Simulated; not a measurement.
# Fe13Ni, r2SCAN: a self-consistent calculation at fixed positions

Program: an electronic-structure code (development build), plane waves with its own PAW datasets. The cell is a known structure type with other elements put in, then strained and with its atoms displaced. It was generated, and needn't be a real material.

## Input

Lengths are in Å, energies in eV and positions fractional. Keys for the starting density, mixing and convergence are left out.

```yaml
crystal:
  lattice:
    - [3.325787, 3.586737, 3.783977]
    - [3.421822, -3.42352, 3.543782]
    - [2.97806, -0.166255, -3.781773]
  atoms:
    - { symbol: Fe, position: [0.022226, 0.969911, 0.04036] }
    - { symbol: Ni, position: [0.026345, 0.991764, 0.548663] }
    - { symbol: Fe, position: [0.591423, 0.632005, 0.919083] }
    - { symbol: Fe, position: [0.432961, 0.390444, 0.081506] }
    - { symbol: Fe, position: [0.233645, 0.185834, 0.331117] }
    - { symbol: Fe, position: [0.801172, 0.769841, 0.63995] }
    - { symbol: Fe, position: [0.337966, 0.760745, 0.336863] }
    - { symbol: Fe, position: [0.224645, 0.603591, 0.679996] }
    - { symbol: Fe, position: [0.601138, 0.208271, 0.65045] }
    - { symbol: Fe, position: [0.801763, 0.369417, 0.339639] }
    - { symbol: Fe, position: [0.333199, 0.015246, 0.782691] }
    - { symbol: Fe, position: [0.026363, 0.622745, 0.201953] }
    - { symbol: Fe, position: [0.622594, 0.016902, 0.192674] }
    - { symbol: Fe, position: [0.966998, 0.352713, 0.800681] }
kpoints:
  mp_grid: { grid: [3, 3, 4], shift: [0.0, 0.0, 0.0] }
magnetization:
  spin_polarized: false
scf:
  occupations: { method: fermi_dirac }
  lower_state_search: "off"
hamiltonian:
  pseudopotentials: { kind: paw }
  xc: r2scan
basis:
  ecutwfc: 500
```

## Result

- Free energy: -64145.9139 eV per cell, -4581.8510 eV per atom (its zero depends on the PAW datasets)
- Energy extrapolated to zero smearing: -64145.4283 eV per cell
- Valence electrons: 226
- k-points at the start of the run: 19
- Spin: not polarised

Electrons near each atom are the smooth valence density's integral over a sphere (radii in Å: Fe 1.40, Ni 1.38). The spheres may overlap, only waves up to 11 Å⁻¹ are summed, and the values aren't ionic charges.

| Atom | Electrons |
|---|---|
| Fe 1 | 16.12 |
| Ni 2 | 18.63 |
| Fe 3 | 16.00 |
| Fe 4 | 16.24 |
| Fe 5 | 16.03 |
| Fe 6 | 15.84 |
| Fe 7 | 16.16 |
| Fe 8 | 16.03 |
| Fe 9 | 15.80 |
| Fe 10 | 15.89 |
| Fe 11 | 16.24 |
| Fe 12 | 16.02 |
| Fe 13 | 15.95 |
| Fe 14 | 15.97 |

Long-wave Fourier components of the smooth valence density, as its integral over the cell times exp(-iG·r), in electrons:

| h k l | d, Å | Re | Im |
|---|---|---|---|
| 1 0 0 | 5.759 | 9.85 | -9.63 |
| 0 1 0 | 5.644 | 10.3 | 0.36 |
| 1 1 0 | 4.917 | 12.1 | -0.27 |
| 0 0 1 | 4.745 | -5.66 | 0.60 |
| 1 0 -1 | 3.957 | -9.88 | 0.15 |
| 1 1 -1 | 3.719 | -11.7 | 1.49 |
| 0 1 -1 | 3.701 | -8.98 | 0.49 |
| 0 1 1 | 3.567 | -16.9 | 2.33 |
| 1 -1 0 | 3.498 | -1.54 | -14.5 |
| 1 0 1 | 3.425 | -19.5 | 3.38 |
| 1 1 1 | 3.174 | 2.51 | -2.13 |
| 2 1 0 | 2.993 | 2.51 | -18.9 |
| 1 2 0 | 2.944 | -4.51 | 2.47 |
| 1 -1 -1 | 2.908 | 15.8 | -4.08 |

This state isn't known to be the ground state.
